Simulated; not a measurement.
# Zn4Pd2O8, PBE: a self-consistent calculation at fixed positions

Program: an electronic-structure code (development build), plane waves with its own PAW datasets. The cell matches entry 1541397 of the Crystallography Open Database, at 0.983 times its volume per atom.

## Input

Lengths are in Å, energies in eV and positions fractional. Keys for the starting density, mixing and convergence are left out.

```yaml
crystal:
  lattice:
    - [0.0, 4.229539, 4.229539]
    - [4.229539, 0.0, 4.229539]
    - [4.229539, 4.229539, 0.0]
  atoms:
    - { symbol: Zn, position: [0.5, 0.5, 0.5] }
    - { symbol: Zn, position: [0.0, 0.5, 0.5] }
    - { symbol: Zn, position: [0.5, 0.5, 0.0] }
    - { symbol: Zn, position: [0.5, 0.0, 0.5] }
    - { symbol: Pd, position: [0.875, 0.875, 0.875] }
    - { symbol: Pd, position: [0.125, 0.125, 0.125] }
    - { symbol: O, position: [0.25, 0.25, 0.25] }
    - { symbol: O, position: [0.25, 0.75, 0.75] }
    - { symbol: O, position: [0.25, 0.25, 0.75] }
    - { symbol: O, position: [0.75, 0.25, 0.75] }
    - { symbol: O, position: [0.75, 0.25, 0.25] }
    - { symbol: O, position: [0.75, 0.75, 0.75] }
    - { symbol: O, position: [0.25, 0.75, 0.25] }
    - { symbol: O, position: [0.75, 0.75, 0.25] }
kpoints:
  mp_grid: { grid: [4, 4, 4], shift: [0.0, 0.0, 0.0] }
magnetization:
  spin_polarized: false
scf:
  occupations: { method: fermi_dirac, width: 0.1202 }
  lower_state_search: "off"
hamiltonian:
  pseudopotentials: { kind: paw }
  xc: pbe
basis:
  ecutwfc: 420
```

## Result

- Free energy: -31748.3888 eV per cell, -2267.7421 eV per atom (its zero depends on the PAW datasets)
- Energy extrapolated to zero smearing: -31748.2211 eV per cell
- Valence electrons: 132
- k-points at the start of the run: 8
- Spin: not polarised

Electrons near each atom are the smooth valence density's integral over a sphere (radii in Å: Zn 1.40, Pd 1.40, O 0.95). The spheres may overlap, only waves up to 11 Å⁻¹ are summed, and the values aren't ionic charges.

| Atom | Electrons |
|---|---|
| Zn 1 | 11.55 |
| Zn 2 | 11.55 |
| Zn 3 | 11.55 |
| Zn 4 | 11.55 |
| Pd 5 | 18.43 |
| Pd 6 | 18.43 |
| O 7 | 5.70 |
| O 8 | 5.70 |
| O 9 | 5.70 |
| O 10 | 5.70 |
| O 11 | 5.70 |
| O 12 | 5.70 |
| O 13 | 5.70 |
| O 14 | 5.70 |

Long-wave Fourier components of the smooth valence density, as its integral over the cell times exp(-iG·r), in electrons:

| h k l | d, Å | Re | Im |
|---|---|---|---|
| 0 0 1 | 4.884 | 0.60 | 0.00 |
| 0 1 0 | 4.884 | 0.60 | 0.00 |
| 1 0 0 | 4.884 | 0.60 | 0.00 |
| 1 1 1 | 4.884 | -0.60 | 0.00 |
| 0 1 -1 | 2.991 | 22.7 | 0.00 |
| 1 0 -1 | 2.991 | 22.7 | 0.00 |
| 1 1 2 | 2.991 | -22.7 | 0.00 |
| 1 2 1 | 2.991 | -22.7 | 0.00 |
| 1 -1 0 | 2.991 | 22.7 | 0.00 |
| 2 1 1 | 2.991 | -22.7 | 0.00 |
| 1 1 -1 | 2.550 | 29.4 | 0.00 |
| 1 2 0 | 2.550 | -29.4 | 0.00 |
| 2 1 0 | 2.550 | -29.4 | 0.00 |
| 2 2 1 | 2.550 | -29.4 | 0.00 |

This state isn't known to be the ground state.
